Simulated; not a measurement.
# H2O2, PBE: a self-consistent calculation at fixed positions

Program: an electronic-structure code (development build), plane waves with its own PAW datasets. The cell is a crystal's, with a point defect. It was generated, and needn't be a real material.

## Input

Lengths are in Å, energies in eV and positions fractional. Keys for the starting density, mixing and convergence are left out.

```yaml
crystal:
  lattice:
    - [2.6382, 0.003013, -0.009966]
    - [-1.316491, 2.313859, 0.012657]
    - [-0.016217, 0.014419, 4.320219]
  atoms:
    - { symbol: H, position: [0.412192, 0.691232, 0.014994] }
    - { symbol: O, position: [0.665815, 0.318414, 0.487125] }
    - { symbol: H, position: [0.307137, 0.674379, 0.377928] }
    - { symbol: O, position: [0.657415, 0.291247, 0.895125] }
kpoints:
  mp_grid: { grid: [8, 8, 4], shift: [0.5, 0.0, 0.0] }
magnetization:
  spin_polarized: false
scf:
  occupations: { method: fermi_dirac }
  lower_state_search: "off"
hamiltonian:
  pseudopotentials: { kind: paw }
  xc: pbe
basis:
  ecutwfc: 420
```

## Result

- Free energy: -1159.5028 eV per cell, -289.8757 eV per atom (its zero depends on the PAW datasets)
- Energy extrapolated to zero smearing: -1159.4816 eV per cell
- Valence electrons: 14
- k-points at the start of the run: 128
- Spin: not polarised

Electrons near each atom are the smooth valence density's integral over a sphere (radii in Å: H 0.66, O 0.95). The spheres may overlap, only waves up to 11 Å⁻¹ are summed, and the values aren't ionic charges.

| Atom | Electrons |
|---|---|
| H 1 | 0.46 |
| O 2 | 5.36 |
| H 3 | 0.46 |
| O 4 | 5.36 |

Long-wave Fourier components of the smooth valence density, as its integral over the cell times exp(-iG·r), in electrons:

| h k l | d, Å | Re | Im |
|---|---|---|---|
| 0 0 1 | 4.320 | -0.87 | 2.19 |
| 0 1 0 | 2.315 | -2.57 | -5.75 |
| 1 0 0 | 2.295 | -3.95 | 5.21 |
| 1 -1 0 | 2.290 | -4.46 | -4.66 |
| 0 0 2 | 2.160 | 4.56 | 4.13 |
| 0 1 1 | 2.046 | 2.32 | 0.21 |
| 0 1 -1 | 2.035 | -1.07 | 0.76 |
| 1 -1 -1 | 2.032 | -1.07 | 1.68 |
| 1 0 -1 | 2.029 | 1.48 | 0.23 |
| 1 0 1 | 2.024 | -1.40 | -1.28 |
| 1 -1 1 | 2.015 | 1.47 | -0.14 |
| 0 1 2 | 1.585 | 1.02 | -2.86 |
| 1 -1 -2 | 1.579 | -3.15 | -0.20 |
| 1 0 -2 | 1.575 | 0.30 | 3.31 |

This state isn't known to be the ground state.
